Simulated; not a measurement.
# Na, r2SCAN: a self-consistent calculation at fixed positions

Program: an electronic-structure code (development build), plane waves with its own PAW datasets. The cell matches entry 8104233 of the Crystallography Open Database, at 1.014 times its volume per atom.

## Input

Lengths are in Å, energies in eV and positions fractional. Keys for the starting density, mixing and convergence are left out.

```yaml
crystal:
  lattice:
    - [-2.151222, 2.151222, 2.151222]
    - [2.151222, -2.151222, 2.151222]
    - [2.151222, 2.151222, -2.151222]
  atoms:
    - { symbol: Na, position: [0.0, 0.0, 0.0] }
kpoints:
  mp_grid: { grid: [6, 6, 6], shift: [0.5, 0.5, 0.5] }
magnetization:
  spin_polarized: false
scf:
  occupations: { method: fermi_dirac }
  lower_state_search: "off"
hamiltonian:
  pseudopotentials: { kind: paw }
  xc: r2scan
basis:
  ecutwfc: 500
```

## Result

- Free energy: -1488.6387 eV per cell, -1488.6387 eV per atom (its zero depends on the PAW datasets)
- Energy extrapolated to zero smearing: -1488.6313 eV per cell
- Valence electrons: 9
- k-points at the start of the run: 14
- Spin: not polarised

Electrons near each atom are the smooth valence density's integral over a sphere (radii in Å: Na 1.40). The spheres may overlap, only waves up to 11 Å⁻¹ are summed, and the values aren't ionic charges.

| Atom | Electrons |
|---|---|
| Na 1 | 8.19 |

Long-wave Fourier components of the smooth valence density, as its integral over the cell times exp(-iG·r), in electrons:

| h k l | d, Å | Re | Im |
|---|---|---|---|
| 0 0 1 | 3.042 | 6.66 | 0.00 |
| 0 1 0 | 3.042 | 6.66 | 0.00 |
| 0 1 -1 | 3.042 | 6.66 | 0.00 |
| 1 0 0 | 3.042 | 6.66 | 0.00 |
| 1 0 -1 | 3.042 | 6.66 | 0.00 |
| 1 -1 0 | 3.042 | 6.66 | 0.00 |
| 1 1 -1 | 2.151 | 5.64 | 0.00 |
| 1 -1 1 | 2.151 | 5.64 | 0.00 |
| 1 -1 -1 | 2.151 | 5.64 | 0.00 |
| 0 1 1 | 1.756 | 4.79 | 0.00 |
| 0 1 -2 | 1.756 | 4.79 | 0.00 |
| 0 2 -1 | 1.756 | 4.79 | 0.00 |
| 1 0 1 | 1.756 | 4.79 | 0.00 |
| 1 0 -2 | 1.756 | 4.79 | 0.00 |

This state isn't known to be the ground state.
